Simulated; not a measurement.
# Tm2Cr3, r2SCAN: a self-consistent calculation at fixed positions

Program: an electronic-structure code (development build), plane waves with its own PAW datasets. The cell is a crystal's, with a point defect. It was generated, and needn't be a real material.

## Input

Lengths are in Å, energies in eV and positions fractional. Keys for the starting density, mixing and convergence are left out.

```yaml
crystal:
  lattice:
    - [0.066021, 3.749709, 3.604543]
    - [3.990754, -0.012161, 3.682725]
    - [3.860916, 3.698052, 0.117678]
  atoms:
    - { symbol: Tm, position: [0.002234, 0.9997, 0.001569] }
    - { symbol: Tm, position: [0.269209, 0.222327, 0.242179] }
    - { symbol: Cr, position: [0.600942, 0.641427, 0.586029] }
    - { symbol: Cr, position: [0.605565, 0.632896, 0.11295] }
    - { symbol: Cr, position: [0.634458, 0.099142, 0.618184] }
kpoints:
  mp_grid: { grid: [4, 4, 4], shift: [0.0, 0.0, 0.0] }
magnetization:
  spin_polarized: false
scf:
  occupations: { method: fermi_dirac }
  lower_state_search: standard
hamiltonian:
  pseudopotentials: { kind: paw }
  xc: r2scan
basis:
  ecutwfc: 500
```

## Result

- Free energy: -35985.5972 eV per cell, -7197.1194 eV per atom (its zero depends on the PAW datasets)
- Energy extrapolated to zero smearing: -35985.1955 eV per cell
- Valence electrons: 88
- k-points at the start of the run: 36
- Spin: not polarised

Electrons near each atom are the smooth valence density's integral over a sphere (radii in Å: Tm 1.40, Cr 1.40). The spheres may overlap, only waves up to 11 Å⁻¹ are summed, and the values aren't ionic charges.

| Atom | Electrons |
|---|---|
| Tm 1 | 20.99 |
| Tm 2 | 21.00 |
| Cr 3 | 13.22 |
| Cr 4 | 13.28 |
| Cr 5 | 13.31 |

Long-wave Fourier components of the smooth valence density, as its integral over the cell times exp(-iG·r), in electrons:

| h k l | d, Å | Re | Im |
|---|---|---|---|
| 0 1 0 | 4.387 | 16.5 | -7.72 |
| 1 1 1 | 4.373 | 8.61 | 9.96 |
| 1 0 0 | 4.269 | -9.25 | 3.44 |
| 0 0 1 | 4.192 | 9.96 | -12.6 |
| 0 1 1 | 3.888 | -0.49 | 6.62 |
| 1 0 1 | 3.729 | 1.89 | -9.16 |
| 1 1 0 | 3.581 | 0.15 | -11.5 |
| 1 -1 0 | 2.715 | 37.3 | 1.09 |
| 1 2 1 | 2.706 | 21.0 | 0.29 |
| 1 1 2 | 2.669 | 22.0 | -2.90 |
| 2 1 1 | 2.598 | 37.4 | -1.44 |
| 0 1 -1 | 2.568 | 19.9 | -0.86 |
| 1 0 -1 | 2.568 | 36.3 | -4.49 |
| 0 2 1 | 2.362 | 11.0 | 19.8 |

This state isn't known to be the ground state.
